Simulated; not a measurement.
# SnRbCd3, PBE: a self-consistent calculation at fixed positions

Program: an electronic-structure code (development build), plane waves with its own PAW datasets. The cell is a known structure type with other elements put in, then strained and with its atoms displaced. It was generated, and needn't be a real material.

## Input

Lengths are in Å, energies in eV and positions fractional. Keys for the starting density, mixing and convergence are left out.

```yaml
crystal:
  lattice:
    - [5.530163, 0.00146, 0.043743]
    - [0.00146, 5.595227, -0.046768]
    - [0.043743, -0.046768, 5.457327]
  atoms:
    - { symbol: Sn, position: [0.972155, 0.994249, 0.981774] }
    - { symbol: Rb, position: [0.476458, 0.48584, 0.481384] }
    - { symbol: Cd, position: [0.492198, 0.986244, 0.019119] }
    - { symbol: Cd, position: [0.99074, 0.508707, 0.019725] }
    - { symbol: Cd, position: [0.027378, 0.997068, 0.516113] }
kpoints:
  mp_grid: { grid: [3, 3, 4], shift: [0.5, 0.5, 0.0] }
magnetization:
  spin_polarized: false
scf:
  occupations: { method: fermi_dirac }
  lower_state_search: "off"
hamiltonian:
  pseudopotentials: { kind: paw }
  xc: pbe
basis:
  ecutwfc: 420
```

## Result

- Free energy: -34053.3722 eV per cell, -6810.6744 eV per atom (its zero depends on the PAW datasets)
- Energy extrapolated to zero smearing: -34053.2804 eV per cell
- Valence electrons: 83
- k-points at the start of the run: 19
- Spin: not polarised

Electrons near each atom are the smooth valence density's integral over a sphere (radii in Å: Sn 1.40, Rb 1.40, Cd 1.40). The spheres may overlap, only waves up to 11 Å⁻¹ are summed, and the values aren't ionic charges.

| Atom | Electrons |
|---|---|
| Sn 1 | 12.41 |
| Rb 2 | 7.45 |
| Cd 3 | 18.74 |
| Cd 4 | 18.74 |
| Cd 5 | 18.76 |

Long-wave Fourier components of the smooth valence density, as its integral over the cell times exp(-iG·r), in electrons:

| h k l | d, Å | Re | Im |
|---|---|---|---|
| 0 1 0 | 5.595 | 22.4 | 2.61 |
| 1 0 0 | 5.530 | 22.0 | -1.82 |
| 0 0 1 | 5.456 | 22.1 | -1.98 |
| 0 1 -1 | 3.940 | -0.41 | -0.69 |
| 1 1 0 | 3.934 | -0.69 | -1.19 |
| 1 -1 0 | 3.931 | -0.55 | -2.43 |
| 1 0 1 | 3.915 | -0.21 | 8.56 |
| 0 1 1 | 3.873 | -0.19 | 6.11 |
| 1 0 -1 | 3.853 | -0.25 | 2.05 |
| 1 -1 1 | 3.225 | -37.6 | 7.84 |
| 1 1 -1 | 3.192 | -37.3 | -4.30 |
| 1 1 1 | 3.190 | -37.5 | 6.24 |
| 1 -1 -1 | 3.155 | -37.1 | -2.73 |
| 0 2 0 | 2.797 | 49.4 | 2.50 |

This state isn't known to be the ground state.
